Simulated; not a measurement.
# S2CrNa, r2SCAN +U: a self-consistent calculation at fixed positions

Program: an electronic-structure code (development build), plane waves with its own PAW datasets. The cell is a known structure type with other elements put in, then strained and with its atoms displaced. It was generated, and needn't be a real material.

## Input

Lengths are in Å, energies in eV and positions fractional. Keys for the starting density, mixing and convergence are left out.

```yaml
crystal:
  lattice:
    - [0.024781, 3.580855, -0.10552]
    - [2.959603, -1.768964, 0.118875]
    - [-1.125301, 1.988488, -6.622952]
  atoms:
    - { symbol: S, position: [0.808976, 0.772285, 0.188329] }
    - { symbol: S, position: [0.226399, 0.232789, 0.819067] }
    - { symbol: Cr, position: [0.520993, 0.933823, 0.98263] }
    - { symbol: Na, position: [0.028022, 0.497731, 0.503056] }
kpoints:
  mp_grid: { grid: [6, 6, 3], shift: [0.5, 0.5, 0.5] }
magnetization:
  spin_polarized: true
scf:
  occupations: { method: fermi_dirac, width: 0.0259 }
hamiltonian:
  pseudopotentials: { kind: paw }
  xc: r2scan
  hubbard:
    projectors: all-electron-ortho-atomic
    sites: [{ species: Cr, l: d, u_eff: 6.67 }]
basis:
  ecutwfc: 500
```

## Result

- Free energy: -6683.6039 eV per cell, -1670.9010 eV per atom (its zero depends on the PAW datasets)
- Energy extrapolated to zero smearing: -6683.6039 eV per cell
- Valence electrons: 35
- k-points at the start of the run: 54
- Spin: collinear
- Total spin moment of the cell: about 3.0 μB

Electrons near each atom are the smooth valence density's integral over a sphere (radii in Å: S 1.32, Cr 1.40, Na 1.40). The spheres may overlap, only waves up to 11 Å⁻¹ are summed, and the values aren't ionic charges. The spin moments are the program's own, from other spheres that don't overlap.

| Atom | Electrons | Spin moment, μB |
|---|---|---|
| S 1 | 5.50 | -0.23 |
| S 2 | 5.69 | -0.18 |
| Cr 3 | 13.65 | 2.97 |
| Na 4 | 8.30 | -0.01 |

Eigenvalues of the Hubbard occupation matrices (spin up; spin down):

- Cr 3 3d: 0.55 0.57 0.99 0.99 0.99; 0.04 0.05 0.05 0.19 0.21

Long-wave Fourier components of the smooth valence density, as the integral over the cell of the density times exp(-iG·r), in electrons:

| h k l | d, Å | Re | Im |
|---|---|---|---|
| 0 0 1 | 6.534 | 8.41 | 1.40 |
| 0 0 2 | 3.267 | 12.2 | 2.05 |
| 1 -1 1 | 3.040 | -0.47 | 2.44 |
| 1 0 0 | 3.034 | -1.37 | -0.12 |
| 1 0 1 | 2.968 | -10.6 | 0.79 |
| 0 1 0 | 2.917 | 2.46 | 3.56 |
| 0 1 -1 | 2.878 | 10.9 | 2.94 |
| 1 -1 0 | 2.845 | -9.24 | 5.50 |
| 1 -1 2 | 2.676 | -17.7 | 4.72 |
| 1 0 -1 | 2.577 | -17.4 | 3.25 |
| 0 1 1 | 2.490 | 16.6 | 3.96 |
| 1 0 2 | 2.460 | -0.30 | -2.28 |
| 0 1 -2 | 2.421 | -0.90 | 1.22 |
| 1 -1 -1 | 2.320 | 1.26 | 3.60 |

This state isn't known to be the ground state.
